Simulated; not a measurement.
# ZnCa2N2, PBE: a self-consistent calculation at fixed positions

Program: an electronic-structure code (development build), plane waves with its own PAW datasets. The cell is strained, with displaced atoms. It was generated, and needn't be a real material.

## Input

Lengths are in Å, energies in eV and positions fractional. Keys for the starting density, mixing and convergence are left out.

```yaml
crystal:
  lattice:
    - [-0.022773, 3.543414, 0.068761]
    - [3.476685, -0.022773, -0.00828]
    - [1.74158, 1.638876, -5.979512]
  atoms:
    - { symbol: Zn, position: [0.987763, 0.975351, 0.024061] }
    - { symbol: Ca, position: [0.324296, 0.368468, 0.346087] }
    - { symbol: Ca, position: [0.622484, 0.655466, 0.645867] }
    - { symbol: "N", position: [0.173692, 0.103975, 0.716108] }
    - { symbol: "N", position: [0.822047, 0.872071, 0.292488] }
kpoints:
  mp_grid: { grid: [5, 5, 3], shift: [0.0, 0.0, 0.0] }
magnetization:
  spin_polarized: false
scf:
  occupations: { method: methfessel_paxton, width: 0.028 }
  lower_state_search: "off"
hamiltonian:
  pseudopotentials: { kind: paw }
  xc: pbe
basis:
  ecutwfc: 420
```

## Result

- Free energy: -7722.8743 eV per cell, -1544.5749 eV per atom (its zero depends on the PAW datasets)
- Energy extrapolated to zero smearing: -7722.8743 eV per cell
- Valence electrons: 42
- k-points at the start of the run: 38
- Spin: not polarised

Electrons near each atom are the smooth valence density's integral over a sphere (radii in Å: Zn 1.40, Ca 1.40, N 1.02). The spheres may overlap, only waves up to 11 Å⁻¹ are summed, and the values aren't ionic charges.

| Atom | Electrons |
|---|---|
| Zn 1 | 12.50 |
| Ca 2 | 8.78 |
| Ca 3 | 8.87 |
| N 4 | 4.86 |
| N 5 | 5.10 |

Long-wave Fourier components of the smooth valence density, as the integral over the cell of the density times exp(-iG·r), in electrons:

| h k l | d, Å | Re | Im |
|---|---|---|---|
| 0 0 1 | 6.006 | -1.52 | -1.75 |
| 1 0 0 | 3.434 | 5.14 | -0.48 |
| 1 0 1 | 3.361 | 11.1 | -1.49 |
| 0 1 1 | 3.343 | 9.18 | 0.36 |
| 0 1 0 | 3.336 | 6.89 | 2.40 |
| 0 0 2 | 3.003 | -1.98 | -2.34 |
| 1 0 -1 | 2.706 | 11.7 | 3.01 |
| 0 1 2 | 2.631 | 11.1 | -1.51 |
| 0 1 -1 | 2.619 | 12.3 | 0.83 |
| 1 0 2 | 2.602 | 11.8 | 0.51 |
| 1 -1 0 | 2.497 | 22.1 | 1.36 |
| 1 1 1 | 2.465 | 21.8 | 1.98 |
| 1 -1 -1 | 2.331 | -1.39 | -0.49 |
| 1 1 0 | 2.300 | 3.10 | 1.32 |

This state isn't known to be the ground state.
